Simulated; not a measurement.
# Ho2Sb2Al2O7, r2SCAN +U: a self-consistent calculation at fixed positions

Program: an electronic-structure code (development build), plane waves with its own PAW datasets. The cell is a known structure type with other elements put in, then strained and with its atoms displaced. It was generated, and needn't be a real material.

## Input

Lengths are in Å, energies in eV and positions fractional. Keys for the starting density, mixing and convergence are left out.

```yaml
crystal:
  lattice:
    - [5.475491, -0.00461, -0.010439]
    - [-2.741738, 4.738491, -0.005306]
    - [-0.01491, -0.01736, 7.860217]
  atoms:
    - { symbol: Ho, position: [0.322481, 0.656059, 0.588852] }
    - { symbol: Ho, position: [0.667981, 0.338284, 0.411331] }
    - { symbol: Sb, position: [0.324536, 0.678372, 0.157063] }
    - { symbol: Sb, position: [0.672028, 0.342414, 0.852643] }
    - { symbol: Al, position: [0.994936, 0.992152, 0.213593] }
    - { symbol: Al, position: [0.00312, 0.003642, 0.786656] }
    - { symbol: O, position: [0.168849, 0.834829, 0.284362] }
    - { symbol: O, position: [0.176141, 0.339877, 0.293622] }
    - { symbol: O, position: [0.674436, 0.836849, 0.287004] }
    - { symbol: O, position: [0.847911, 0.181043, 0.711127] }
    - { symbol: O, position: [0.334053, 0.156456, 0.724914] }
    - { symbol: O, position: [0.830081, 0.658867, 0.709235] }
    - { symbol: O, position: [0.001672, 0.995392, 0.994777] }
kpoints:
  mp_grid: { grid: [4, 4, 3], shift: [0.0, 0.0, 0.0] }
magnetization:
  spin_polarized: false
scf:
  occupations: { method: fermi_dirac }
hamiltonian:
  pseudopotentials: { kind: paw }
  xc: r2scan
  hubbard:
    projectors: all-electron-ortho-atomic
    sites:
      - { species: Ho, l: f, u_eff: 6.62 }
      - { species: O, l: p, u_eff: 6.87 }
basis:
  ecutwfc: 500
```

## Result

- Free energy: -40702.4327 eV per cell, -3130.9564 eV per atom (its zero depends on the PAW datasets)
- Energy extrapolated to zero smearing: -40702.2570 eV per cell
- Valence electrons: 120
- k-points at the start of the run: 26
- Spin: not polarised

Electrons near each atom are the smooth valence density's integral over a sphere (radii in Å: Ho 1.40, Sb 1.40, Al 1.40, O 0.95). The spheres may overlap, only waves up to 11 Å⁻¹ are summed, and the values aren't ionic charges.

| Atom | Electrons |
|---|---|
| Ho 1 | 18.91 |
| Ho 2 | 18.91 |
| Sb 3 | 13.88 |
| Sb 4 | 13.73 |
| Al 5 | 5.39 |
| Al 6 | 5.65 |
| O 7 | 6.08 |
| O 8 | 5.94 |
| O 9 | 6.00 |
| O 10 | 5.97 |
| O 11 | 6.02 |
| O 12 | 5.98 |
| O 13 | 6.01 |

Eigenvalues of the Hubbard occupation matrices (for one spin):

- Ho 1 4f: 0.00 0.54 0.99 1.00 1.00 1.00 1.00
- Ho 2 4f: 0.00 0.55 1.00 1.00 1.00 1.00 1.00
- O 7 2p: 0.83 0.91 0.91
- O 8 2p: 0.82 0.90 0.90
- O 9 2p: 0.83 0.90 0.91
- O 10 2p: 0.82 0.90 0.90
- O 11 2p: 0.82 0.91 0.91
- O 12 2p: 0.82 0.90 0.90
- O 13 2p: 0.86 0.91 0.92

Long-wave Fourier components of the smooth valence density, as its integral over the cell times exp(-iG·r), in electrons:

| h k l | d, Å | Re | Im |
|---|---|---|---|
| 0 0 1 | 7.860 | -18.0 | -0.18 |
| 1 -1 0 | 4.744 | -15.7 | -1.73 |
| 1 0 0 | 4.737 | -12.4 | -0.87 |
| 0 1 0 | 4.736 | -16.4 | 0.41 |
| 1 0 -1 | 4.067 | 20.2 | -0.58 |
| 0 1 -1 | 4.065 | 3.59 | 1.46 |
| 1 -1 -1 | 4.064 | 2.48 | -2.23 |
| 1 -1 1 | 4.060 | 20.1 | -0.65 |
| 0 1 1 | 4.049 | 23.9 | -0.88 |
| 1 0 1 | 4.047 | 2.17 | 1.42 |
| 0 0 2 | 3.930 | -16.9 | 1.35 |
| 1 0 -2 | 3.033 | 28.9 | 2.39 |
| 0 1 -2 | 3.031 | -36.9 | -0.77 |
| 1 -1 -2 | 3.028 | -35.0 | -2.48 |

This state isn't known to be the ground state.
